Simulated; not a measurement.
# Li2SnCd, PBE: a self-consistent calculation at fixed positions

Program: an electronic-structure code (development build), plane waves with its own PAW datasets. The cell is a known structure type with other elements put in, then strained and with its atoms displaced. It was generated, and needn't be a real material.

## Input

Lengths are in Å, energies in eV and positions fractional. Keys for the starting density, mixing and convergence are left out.

```yaml
crystal:
  lattice:
    - [0.007213, 3.424925, 3.492818]
    - [3.540484, 0.033306, 3.466725]
    - [3.576446, 3.434795, -0.002656]
  atoms:
    - { symbol: Li, position: [0.191108, 0.328506, 0.153929] }
    - { symbol: Li, position: [0.593219, 0.779137, 0.791065] }
    - { symbol: Sn, position: [0.001738, 0.943016, 0.023202] }
    - { symbol: Cd, position: [0.452041, 0.392912, 0.564277] }
kpoints:
  mp_grid: { grid: [5, 5, 5], shift: [0.0, 0.0, 0.0] }
magnetization:
  spin_polarized: false
scf:
  occupations: { method: fermi_dirac }
  lower_state_search: "off"
hamiltonian:
  pseudopotentials: { kind: paw }
  xc: pbe
basis:
  ecutwfc: 420
```

## Result

- Free energy: -14688.2701 eV per cell, -3672.0675 eV per atom (its zero depends on the PAW datasets)
- Energy extrapolated to zero smearing: -14688.2465 eV per cell
- Valence electrons: 40
- k-points at the start of the run: 63
- Spin: not polarised

Electrons near each atom are the smooth valence density's integral over a sphere (radii in Å: Li 1.40, Sn 1.40, Cd 1.40). The spheres may overlap, only waves up to 11 Å⁻¹ are summed, and the values aren't ionic charges.

| Atom | Electrons |
|---|---|
| Li 1 | 2.82 |
| Li 2 | 2.85 |
| Sn 3 | 12.23 |
| Cd 4 | 18.70 |

Long-wave Fourier components of the smooth valence density, as the integral over the cell of the density times exp(-iG·r), in electrons:

| h k l | d, Å | Re | Im |
|---|---|---|---|
| 0 0 1 | 4.038 | -2.68 | 5.08 |
| 1 1 1 | 4.035 | -3.27 | -6.43 |
| 1 0 0 | 4.024 | -6.02 | -5.65 |
| 0 1 0 | 3.984 | -3.52 | -6.06 |
| 0 1 1 | 3.555 | 19.6 | 6.58 |
| 1 1 0 | 3.481 | 13.5 | 14.1 |
| 1 0 1 | 3.413 | 20.9 | -5.92 |
| 1 0 -1 | 2.497 | 17.6 | 9.61 |
| 1 1 2 | 2.477 | 20.5 | 4.20 |
| 1 2 1 | 2.477 | 12.5 | 15.0 |
| 1 -1 0 | 2.447 | 18.4 | -3.81 |
| 2 1 1 | 2.445 | 15.0 | 12.8 |
| 0 1 -1 | 2.429 | 13.5 | 11.8 |
| 0 1 2 | 2.142 | -6.25 | 1.75 |

This state isn't known to be the ground state.
